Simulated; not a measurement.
# Ba5Cd2Sb4O2, PBE: a self-consistent calculation at fixed positions

Program: an electronic-structure code (development build), plane waves with its own PAW datasets. The cell is strained, with displaced atoms. It was generated, and needn't be a real material.

## Input

Lengths are in Å, energies in eV and positions fractional. Keys for the starting density, mixing and convergence are left out.

```yaml
crystal:
  lattice:
    - [0.038321, 5.128357, -0.071085]
    - [8.560449, -2.497119, 0.020098]
    - [-0.308075, 2.691549, -8.995158]
  atoms:
    - { symbol: Ba, position: [0.032894, 0.360944, 0.297983] }
    - { symbol: Ba, position: [0.972393, 0.645929, 0.699935] }
    - { symbol: Ba, position: [0.307466, 0.95615, 0.35732] }
    - { symbol: Ba, position: [0.711822, 0.045063, 0.654109] }
    - { symbol: Ba, position: [0.997295, 0.00497, 0.004837] }
    - { symbol: Cd, position: [0.257077, 0.397204, 0.875169] }
    - { symbol: Cd, position: [0.717021, 0.602375, 0.118378] }
    - { symbol: Sb, position: [0.369184, 0.724719, 0.998237] }
    - { symbol: Sb, position: [0.636894, 0.27822, 0.005772] }
    - { symbol: Sb, position: [0.404694, 0.357505, 0.567512] }
    - { symbol: Sb, position: [0.608154, 0.650997, 0.443967] }
    - { symbol: O, position: [0.122016, 0.944549, 0.691419] }
    - { symbol: O, position: [0.879233, 0.060754, 0.305352] }
kpoints:
  mp_grid: { grid: [4, 2, 2], shift: [0.5, 0.5, 0.0] }
magnetization:
  spin_polarized: false
scf:
  occupations: { method: cold, width: 0.1083 }
  lower_state_search: "off"
hamiltonian:
  pseudopotentials: { kind: paw }
  xc: pbe
basis:
  ecutwfc: 420
```

## Result

- Free energy: -73341.7045 eV per cell, -5641.6696 eV per atom (its zero depends on the PAW datasets)
- Energy extrapolated to zero smearing: -73341.7045 eV per cell
- Valence electrons: 162
- k-points at the start of the run: 8
- Spin: not polarised

Electrons near each atom are the smooth valence density's integral over a sphere (radii in Å: Ba 1.40, Cd 1.40, Sb 1.40, O 0.95). The spheres may overlap, only waves up to 11 Å⁻¹ are summed, and the values aren't ionic charges.

| Atom | Electrons |
|---|---|
| Ba 1 | 7.39 |
| Ba 2 | 7.40 |
| Ba 3 | 7.35 |
| Ba 4 | 7.36 |
| Ba 5 | 7.39 |
| Cd 6 | 18.74 |
| Cd 7 | 18.72 |
| Sb 8 | 13.16 |
| Sb 9 | 13.16 |
| Sb 10 | 13.20 |
| Sb 11 | 13.19 |
| O 12 | 5.55 |
| O 13 | 5.54 |

Long-wave Fourier components of the smooth valence density, as its integral over the cell times exp(-iG·r), in electrons:

| h k l | d, Å | Re | Im |
|---|---|---|---|
| 0 0 1 | 8.957 | 18.4 | 1.17 |
| 0 1 0 | 8.574 | -26.5 | 0.18 |
| 0 1 -1 | 6.305 | -23.1 | -0.05 |
| 0 1 1 | 6.088 | -2.00 | -1.51 |
| 1 0 1 | 4.778 | 24.8 | 1.47 |
| 1 -1 1 | 4.762 | -11.9 | 2.12 |
| 1 0 0 | 4.736 | -16.5 | 0.84 |
| 1 -1 0 | 4.673 | 29.5 | 2.39 |
| 0 0 2 | 4.479 | 25.7 | -2.14 |
| 0 2 0 | 4.287 | 2.01 | 0.15 |
| 0 1 -2 | 4.028 | -24.0 | 1.36 |
| 0 2 -1 | 3.921 | 10.6 | -0.74 |
| 0 1 2 | 3.914 | -3.79 | 2.83 |
| 1 -1 2 | 3.854 | -21.4 | -4.56 |

This state isn't known to be the ground state.
